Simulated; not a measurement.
# NiMg15O16, PBE +U: a self-consistent calculation at fixed positions

Program: an electronic-structure code (development build), plane waves with its own PAW datasets. The cell is a crystal's, with a point defect. It was generated, and needn't be a real material.

## Input

Lengths are in Å, energies in eV and positions fractional. Keys for the starting density, mixing and convergence are left out.

```yaml
crystal:
  lattice:
    - [-4.23400044, 4.23400044, 4.23400044]
    - [4.23400044, -4.23400044, 4.23400044]
    - [4.23400044, 4.23400044, -4.23400044]
  atoms:
    - { symbol: Ni, position: [0.0, 0.0, 0.0], spin: 2.0 }
    - { symbol: Mg, position: [0.0, 0.25, 0.75] }
    - { symbol: Mg, position: [0.0, 0.5, 0.5] }
    - { symbol: Mg, position: [0.0, 0.75, 0.25] }
    - { symbol: Mg, position: [0.25, 0.0, 0.75] }
    - { symbol: Mg, position: [0.25, 0.25, 0.5] }
    - { symbol: Mg, position: [0.25, 0.5, 0.25] }
    - { symbol: Mg, position: [0.25, 0.75, 0.0] }
    - { symbol: Mg, position: [0.5, 0.0, 0.5] }
    - { symbol: Mg, position: [0.5, 0.25, 0.25] }
    - { symbol: Mg, position: [0.5, 0.5, 0.0] }
    - { symbol: Mg, position: [0.5, 0.75, 0.75] }
    - { symbol: Mg, position: [0.75, 0.0, 0.25] }
    - { symbol: Mg, position: [0.75, 0.25, 0.0] }
    - { symbol: Mg, position: [0.75, 0.5, 0.75] }
    - { symbol: Mg, position: [0.75, 0.75, 0.5] }
    - { symbol: O, position: [0.5, 0.5, 0.5] }
    - { symbol: O, position: [0.5, 0.75, 0.25] }
    - { symbol: O, position: [0.5, 0.0, 0.0] }
    - { symbol: O, position: [0.5, 0.25, 0.75] }
    - { symbol: O, position: [0.75, 0.5, 0.25] }
    - { symbol: O, position: [0.75, 0.75, 0.0] }
    - { symbol: O, position: [0.75, 0.0, 0.75] }
    - { symbol: O, position: [0.75, 0.25, 0.5] }
    - { symbol: O, position: [0.0, 0.5, 0.0] }
    - { symbol: O, position: [0.0, 0.75, 0.75] }
    - { symbol: O, position: [0.0, 0.0, 0.5] }
    - { symbol: O, position: [0.0, 0.25, 0.25] }
    - { symbol: O, position: [0.25, 0.5, 0.75] }
    - { symbol: O, position: [0.25, 0.75, 0.5] }
    - { symbol: O, position: [0.25, 0.0, 0.25] }
    - { symbol: O, position: [0.25, 0.25, 0.0] }
kpoints:
  mp_grid: { grid: [3, 3, 3], shift: [0.0, 0.0, 0.0] }
magnetization:
  spin_polarized: true
scf:
  occupations: { method: fermi_dirac }
hamiltonian:
  pseudopotentials: { kind: paw }
  xc: pbe
  hubbard:
    projectors: all-electron-ortho-atomic
    sites: [{ species: Ni, l: d, u_eff: 5.3 }]
basis:
  ecutwfc: 420
```

## Result

- Free energy: -43817.0771 eV per cell, -1369.2837 eV per atom (its zero depends on the PAW datasets)
- Energy extrapolated to zero smearing: -43817.0771 eV per cell
- Valence electrons: 264
- k-points at the start of the run: 4
- Spin: collinear

Electrons near each atom are the smooth valence density's integral over a sphere (radii in Å: Ni 1.38, Mg 1.40, O 0.95). The spheres may overlap, only waves up to 11 Å⁻¹ are summed, and the values aren't ionic charges. The spin moments are the program's own, from other spheres that don't overlap.

| Atom | Electrons | Spin moment, μB |
|---|---|---|
| Ni 1 | 17.54 | 1.68 |
| Mg 2 | 9.66 | 0.00 |
| Mg 3 | 9.67 | 0.00 |
| Mg 4 | 9.66 | 0.00 |
| Mg 5 | 9.66 | 0.00 |
| Mg 6 | 9.66 | 0.00 |
| Mg 7 | 9.66 | 0.00 |
| Mg 8 | 9.66 | 0.00 |
| Mg 9 | 9.67 | 0.00 |
| Mg 10 | 9.66 | 0.00 |
| Mg 11 | 9.67 | 0.00 |
| Mg 12 | 9.66 | 0.00 |
| Mg 13 | 9.66 | 0.00 |
| Mg 14 | 9.66 | 0.00 |
| Mg 15 | 9.66 | 0.00 |
| Mg 16 | 9.66 | 0.00 |
| O 17 | 5.78 | 0.00 |
| O 18 | 5.78 | 0.00 |
| O 19 | 5.78 | 0.00 |
| O 20 | 5.78 | 0.00 |
| O 21 | 5.78 | 0.00 |
| O 22 | 5.77 | 0.04 |
| O 23 | 5.77 | 0.04 |
| O 24 | 5.78 | 0.00 |
| O 25 | 5.78 | 0.00 |
| O 26 | 5.77 | 0.04 |
| O 27 | 5.78 | 0.00 |
| O 28 | 5.77 | 0.04 |
| O 29 | 5.78 | 0.00 |
| O 30 | 5.78 | 0.00 |
| O 31 | 5.77 | 0.04 |
| O 32 | 5.77 | 0.04 |

Eigenvalues of the Hubbard occupation matrices (spin up; spin down):

- Ni 1 3d: 1.00 1.00 1.00 1.00 1.00; 0.16 0.16 1.00 1.00 1.00

Long-wave Fourier components of the smooth valence density, as its integral over the cell times exp(-iG·r), in electrons:

| h k l | d, Å | Re | Im |
|---|---|---|---|
| 0 0 1 | 5.988 | 7.58 | 0.00 |
| 0 1 0 | 5.988 | 7.58 | 0.00 |
| 0 1 -1 | 5.988 | 7.58 | 0.00 |
| 1 0 0 | 5.988 | 7.58 | 0.00 |
| 1 0 -1 | 5.988 | 7.58 | 0.00 |
| 1 -1 0 | 5.988 | 7.58 | 0.00 |
| 1 1 -1 | 4.234 | 7.11 | 0.00 |
| 1 -1 1 | 4.234 | 7.11 | 0.00 |
| 1 -1 -1 | 4.234 | 7.11 | 0.00 |
| 0 1 1 | 3.457 | 6.74 | 0.00 |
| 0 1 -2 | 3.457 | 6.74 | 0.00 |
| 0 2 -1 | 3.457 | 6.74 | 0.00 |
| 1 0 1 | 3.457 | 6.74 | 0.00 |
| 1 0 -2 | 3.457 | 6.74 | 0.00 |

This state isn't known to be the ground state.
